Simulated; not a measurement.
# Mn2Ge2O6, r2SCAN: a self-consistent calculation at fixed positions

Program: an electronic-structure code (development build), plane waves with its own PAW datasets. The cell is strained, with displaced atoms. It was generated, and needn't be a real material.

## Input

Lengths are in Å, energies in eV and positions fractional. Keys for the starting density, mixing and convergence are left out.

```yaml
crystal:
  lattice:
    - [5.065677, 0.006283, 0.003734]
    - [-2.527397, 4.397767, -0.000425]
    - [-2.52747, 1.465413, 4.831774]
  atoms:
    - { symbol: Mn, position: [0.363765, 0.629293, 0.09425] }
    - { symbol: Mn, position: [0.62721, 0.343829, 0.902867] }
    - { symbol: Ge, position: [0.154137, 0.822622, 0.469177] }
    - { symbol: Ge, position: [0.859067, 0.154419, 0.52711] }
    - { symbol: O, position: [0.547146, 0.781622, 0.733748] }
    - { symbol: O, position: [0.192305, 0.049854, 0.721368] }
    - { symbol: O, position: [0.955373, 0.410722, 0.744129] }
    - { symbol: O, position: [0.440723, 0.21378, 0.256909] }
    - { symbol: O, position: [0.802796, 0.976354, 0.260424] }
    - { symbol: O, position: [0.049628, 0.559808, 0.265237] }
kpoints:
  mp_grid: { grid: [4, 4, 4], shift: [0.5, 0.0, 0.0] }
magnetization:
  spin_polarized: false
scf:
  occupations: { method: cold, width: 0.0145 }
  lower_state_search: "off"
hamiltonian:
  pseudopotentials: { kind: paw }
  xc: r2scan
basis:
  ecutwfc: 500
```

## Result

- Free energy: -19820.6583 eV per cell, -1982.0658 eV per atom (its zero depends on the PAW datasets)
- Energy extrapolated to zero smearing: -19820.6584 eV per cell
- Valence electrons: 94
- k-points at the start of the run: 32
- Spin: not polarised

Electrons near each atom are the smooth valence density's integral over a sphere (radii in Å: Mn 1.40, Ge 1.40, O 0.95). The spheres may overlap, only waves up to 11 Å⁻¹ are summed, and the values aren't ionic charges.

| Atom | Electrons |
|---|---|
| Mn 1 | 14.28 |
| Mn 2 | 14.29 |
| Ge 3 | 13.74 |
| Ge 4 | 14.19 |
| O 5 | 5.72 |
| O 6 | 5.81 |
| O 7 | 5.73 |
| O 8 | 5.70 |
| O 9 | 5.74 |
| O 10 | 5.77 |

Long-wave Fourier components of the smooth valence density, as its integral over the cell times exp(-iG·r), in electrons:

| h k l | d, Å | Re | Im |
|---|---|---|---|
| 0 0 1 | 4.833 | -4.71 | -0.15 |
| 0 1 0 | 4.210 | -0.89 | -2.17 |
| 1 0 0 | 4.208 | 0.52 | -1.51 |
| 1 -1 -1 | 4.197 | -1.20 | -1.05 |
| 0 1 1 | 3.763 | -12.5 | -0.88 |
| 1 0 -1 | 3.756 | -16.1 | 0.89 |
| 1 -1 0 | 3.754 | -14.7 | 2.74 |
| 1 0 1 | 2.799 | -30.3 | 0.23 |
| 0 1 -1 | 2.797 | -28.8 | -2.28 |
| 1 -1 -2 | 2.793 | -28.6 | 2.88 |
| 1 1 0 | 2.542 | 26.7 | 1.89 |
| 1 -2 -1 | 2.536 | 24.2 | -6.03 |
| 2 -1 -1 | 2.533 | 22.5 | -4.04 |
| 0 1 2 | 2.422 | 9.96 | 1.10 |

This state isn't known to be the ground state.
